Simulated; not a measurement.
# Fe12In12Sc2, PBE: a self-consistent calculation at fixed positions

Program: an electronic-structure code (development build), plane waves with its own PAW datasets. The cell is disordered. It was generated, and needn't be a real material.

## Input

Lengths are in Å, energies in eV and positions fractional. Keys for the starting density, mixing and convergence are left out.

```yaml
crystal:
  lattice:
    - [7.635488, 0.011742, -1.146342]
    - [-0.75319, 6.835808, -0.949529]
    - [1.795299, 1.772959, 9.213307]
  atoms:
    - { symbol: Fe, position: [0.148201, 0.68108, 0.065918] }
    - { symbol: Fe, position: [0.011333, 0.719844, 0.678734] }
    - { symbol: Fe, position: [0.668731, 0.656354, 0.474816] }
    - { symbol: Fe, position: [0.931462, 0.870309, 0.919562] }
    - { symbol: In, position: [0.313372, 0.954967, 0.323726] }
    - { symbol: In, position: [0.399169, 0.388202, 0.430433] }
    - { symbol: In, position: [0.160875, 0.412122, 0.777524] }
    - { symbol: In, position: [0.651093, 0.157227, 0.514726] }
    - { symbol: In, position: [0.869995, 0.165696, 0.73432] }
    - { symbol: In, position: [0.601076, 0.240492, 0.918115] }
    - { symbol: In, position: [0.506998, 0.457602, 0.695474] }
    - { symbol: In, position: [0.066245, 0.378378, 0.240456] }
    - { symbol: Sc, position: [0.200009, 0.083725, 0.598117] }
    - { symbol: Sc, position: [0.784906, 0.59322, 0.134273] }
    - { symbol: In, position: [0.299768, 0.900128, 0.854051] }
    - { symbol: In, position: [0.682938, 0.811353, 0.731522] }
    - { symbol: In, position: [0.66089, 0.9275, 0.268864] }
    - { symbol: In, position: [0.011007, 0.688922, 0.399539] }
    - { symbol: Fe, position: [0.426119, 0.635732, 0.208164] }
    - { symbol: Fe, position: [0.302962, 0.362996, 0.026607] }
    - { symbol: Fe, position: [0.339001, 0.72084, 0.55101] }
    - { symbol: Fe, position: [0.541876, 0.263495, 0.194873] }
    - { symbol: Fe, position: [0.934648, 0.293495, 0.989903] }
    - { symbol: Fe, position: [0.102282, 0.039241, 0.120906] }
    - { symbol: Fe, position: [0.58352, 0.865937, 0.000771] }
    - { symbol: Fe, position: [0.948978, 0.061604, 0.389352] }
kpoints:
  mp_grid: { grid: [3, 3, 2], shift: [0.0, 0.0, 0.0] }
magnetization:
  spin_polarized: false
scf:
  occupations: { method: fermi_dirac, width: 0.0158 }
  lower_state_search: "off"
hamiltonian:
  pseudopotentials: { kind: paw }
  xc: pbe
basis:
  ecutwfc: 420
```

## Result

- Free energy: -125190.3253 eV per cell, -4815.0125 eV per atom (its zero depends on the PAW datasets)
- Energy extrapolated to zero smearing: -125190.2970 eV per cell
- Valence electrons: 370
- k-points at the start of the run: 10
- Spin: not polarised

Electrons near each atom are the smooth valence density's integral over a sphere (radii in Å: Fe 1.40, In 1.40, Sc 1.40). The spheres may overlap, only waves up to 11 Å⁻¹ are summed, and the values aren't ionic charges.

| Atom | Electrons |
|---|---|
| Fe 1 | 15.47 |
| Fe 2 | 15.38 |
| Fe 3 | 15.43 |
| Fe 4 | 15.43 |
| In 5 | 11.63 |
| In 6 | 11.71 |
| In 7 | 11.64 |
| In 8 | 11.55 |
| In 9 | 11.68 |
| In 10 | 11.65 |
| In 11 | 11.69 |
| In 12 | 11.67 |
| Sc 13 | 9.59 |
| Sc 14 | 9.49 |
| In 15 | 11.48 |
| In 16 | 11.63 |
| In 17 | 11.70 |
| In 18 | 11.57 |
| Fe 19 | 15.46 |
| Fe 20 | 15.42 |
| Fe 21 | 15.43 |
| Fe 22 | 15.43 |
| Fe 23 | 15.45 |
| Fe 24 | 15.40 |
| Fe 25 | 15.43 |
| Fe 26 | 15.45 |

Long-wave Fourier components of the smooth valence density, as its integral over the cell times exp(-iG·r), in electrons:

| h k l | d, Å | Re | Im |
|---|---|---|---|
| 0 0 1 | 9.538 | 18.4 | -18.8 |
| 1 0 0 | 7.685 | 1.85 | -12.3 |
| 0 1 0 | 6.913 | 9.39 | 20.1 |
| 1 0 1 | 6.122 | 5.93 | 6.20 |
| 1 0 -1 | 5.855 | 25.5 | -20.0 |
| 0 1 1 | 5.691 | -4.90 | -16.6 |
| 0 1 -1 | 5.508 | 9.06 | -20.3 |
| 1 -1 0 | 5.377 | 17.9 | 18.4 |
| 1 1 0 | 4.931 | 22.8 | 21.5 |
| 0 0 2 | 4.769 | 14.3 | -12.4 |
| 1 -1 1 | 4.695 | -10.1 | 5.96 |
| 1 -1 -1 | 4.673 | -12.9 | 12.8 |
| 1 1 1 | 4.479 | -25.7 | 7.35 |
| 1 1 -1 | 4.287 | -5.14 | 4.43 |

This state isn't known to be the ground state.
